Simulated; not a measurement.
# S4Nb2Na2, a composed functional: a self-consistent calculation at fixed positions

Program: an electronic-structure code (development build), plane waves with its own PAW datasets. The cell is a slab in vacuum. It was generated, and needn't be a real material.

## Input

Lengths are in Å, energies in eV and positions fractional. Keys for the starting density, mixing and convergence are left out.

```yaml
crystal:
  lattice:
    - [14.779043, 0.0, 0.0]
    - [0.052793, 3.334877, 0.0]
    - [0.0, 0.0, 18.95755399]
  atoms:
    - { symbol: S, position: [0.142863, 0.432673, 0.44837008] }
    - { symbol: S, position: [0.64334, 0.900729, 0.50142188] }
    - { symbol: S, position: [0.361486, 0.413825, 0.45054421] }
    - { symbol: S, position: [0.863578, 0.889931, 0.49927575] }
    - { symbol: Nb, position: [0.250914, 0.410793, 0.55032632] }
    - { symbol: Nb, position: [0.752102, 0.427772, 0.55162992] }
    - { symbol: Na, position: [0.007303, 0.398178, 0.54500819] }
    - { symbol: Na, position: [0.504277, 0.38711, 0.54995308] }
kpoints:
  mp_grid: { grid: [2, 5, 1], shift: [0.0, 0.0, 0.0] }
magnetization:
  spin_polarized: false
scf:
  occupations: { method: fermi_dirac }
  lower_state_search: "off"
hamiltonian:
  pseudopotentials: { kind: paw }
  xc:
    exchange: { pbe: { weight: 1.0, kappa: 1.147, mu: 0.2535 } }
    correlation: { pbe: { weight: 1.0, beta: 0.0804 } }
efield:
  axis: 3
  dipole_correction: true
basis:
  ecutwfc: 420
```

## Result

- Free energy: -15772.9658 eV per cell, -1971.6207 eV per atom (its zero depends on the PAW datasets)
- Energy extrapolated to zero smearing: -15772.8354 eV per cell
- Valence electrons: 68
- k-points at the start of the run: 6
- Spin: not polarised

Electrons near each atom are the smooth valence density's integral over a sphere (radii in Å: S 1.32, Nb 1.40, Na 1.40). The spheres may overlap, only waves up to 11 Å⁻¹ are summed, and the values aren't ionic charges.

| Atom | Electrons |
|---|---|
| S 1 | 5.07 |
| S 2 | 5.34 |
| S 3 | 5.06 |
| S 4 | 5.30 |
| Nb 5 | 10.99 |
| Nb 6 | 11.15 |
| Na 7 | 8.25 |
| Na 8 | 8.24 |

Long-wave Fourier components of the smooth valence density, as its integral over the cell times exp(-iG·r), in electrons:

| h k l | d, Å | Re | Im |
|---|---|---|---|
| 0 0 1 | 18.958 | -64.1 | 9.39 |
| 1 0 0 | 14.777 | 0.17 | -0.20 |
| 1 0 1 | 11.655 | -3.11 | -0.49 |
| 1 0 -1 | 11.655 | 2.66 | 0.08 |
| 0 0 2 | 9.479 | 53.5 | -17.1 |
| 1 0 2 | 7.979 | 5.48 | 1.77 |
| 1 0 -2 | 7.979 | -4.70 | 0.81 |
| 2 0 0 | 7.389 | -10.5 | -0.62 |
| 2 0 1 | 6.884 | 9.79 | -1.19 |
| 2 0 -1 | 6.884 | 9.33 | 2.33 |
| 0 0 3 | 6.319 | -38.8 | 22.3 |
| 2 0 2 | 5.827 | -7.56 | 2.32 |
| 2 0 -2 | 5.827 | -6.64 | -3.21 |
| 1 0 3 | 5.810 | -6.84 | -3.25 |

This state isn't known to be the ground state.
